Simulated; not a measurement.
# Lu6MoB2, a composed functional: a self-consistent calculation at fixed positions

Program: an electronic-structure code (development build), plane waves with its own PAW datasets. The cell is a known structure type with other elements put in, at an estimated volume. It was generated, and needn't be a real material.

## Input

Lengths are in Å, energies in eV and positions fractional. Keys for the starting density, mixing and convergence are left out.

```yaml
crystal:
  lattice:
    - [3.74615979, 6.48853825, 0.0]
    - [-3.74615979, 6.48853825, 0.0]
    - [0.0, 0.0, 4.02517424]
  atoms:
    - { symbol: Lu, position: [0.2407, 0.7593, 0.0] }
    - { symbol: Lu, position: [0.7593, 0.0, 0.0] }
    - { symbol: Lu, position: [0.0, 0.2407, 0.0] }
    - { symbol: Mo, position: [0.0, 0.0, 0.5] }
    - { symbol: Lu, position: [0.6041, 0.3959, 0.5] }
    - { symbol: Lu, position: [0.3959, 0.0, 0.5] }
    - { symbol: Lu, position: [0.0, 0.6041, 0.5] }
    - { symbol: B, position: [0.3333, 0.3334, 0.0] }
    - { symbol: B, position: [0.6667, 0.6666, 0.0] }
kpoints:
  mp_grid: { grid: [3, 3, 5], shift: [0.0, 0.0, 0.5] }
magnetization:
  spin_polarized: false
scf:
  occupations: { method: fermi_dirac }
  lower_state_search: "off"
hamiltonian:
  pseudopotentials: { kind: paw }
  xc: { exchange: { slater: 0.74, rpw86: 0.26 }, correlation: pbesol }
basis:
  ecutwfc: 420
```

## Result

- Free energy: -92310.3575 eV per cell, -10256.7064 eV per atom (its zero depends on the PAW datasets)
- Energy extrapolated to zero smearing: -92310.1969 eV per cell
- Valence electrons: 170
- k-points at the start of the run: 12
- Spin: not polarised

Electrons near each atom are the smooth valence density's integral over a sphere (radii in Å: Lu 1.40, Mo 1.40, B 1.15). The spheres may overlap, only waves up to 11 Å⁻¹ are summed, and the values aren't ionic charges.

| Atom | Electrons |
|---|---|
| Lu 1 | 23.15 |
| Lu 2 | 23.15 |
| Lu 3 | 23.15 |
| Mo 4 | 13.12 |
| Lu 5 | 22.82 |
| Lu 6 | 22.82 |
| Lu 7 | 22.82 |
| B 8 | 2.26 |
| B 9 | 2.26 |

Long-wave Fourier components of the smooth valence density, as its integral over the cell times exp(-iG·r), in electrons:

| h k l | d, Å | Re | Im |
|---|---|---|---|
| 0 1 0 | 6.489 | 21.8 | 0.00 |
| 1 1 0 | 6.489 | 21.8 | 0.00 |
| 1 0 0 | 6.489 | 21.8 | 0.00 |
| 0 0 1 | 4.025 | -5.78 | 0.00 |
| 1 2 0 | 3.746 | -29.1 | -5.81 |
| 1 -1 0 | 3.746 | -29.1 | -5.81 |
| 2 1 0 | 3.746 | -29.1 | 5.81 |
| 0 1 1 | 3.421 | 20.9 | 0.00 |
| 0 1 -1 | 3.421 | 20.9 | 0.00 |
| 1 1 1 | 3.421 | 20.9 | 0.00 |
| 1 1 -1 | 3.421 | 20.9 | 0.00 |
| 1 0 1 | 3.421 | 20.9 | 0.00 |
| 1 0 -1 | 3.421 | 20.9 | 0.00 |
| 0 2 0 | 3.244 | 16.3 | 0.00 |

This state isn't known to be the ground state.
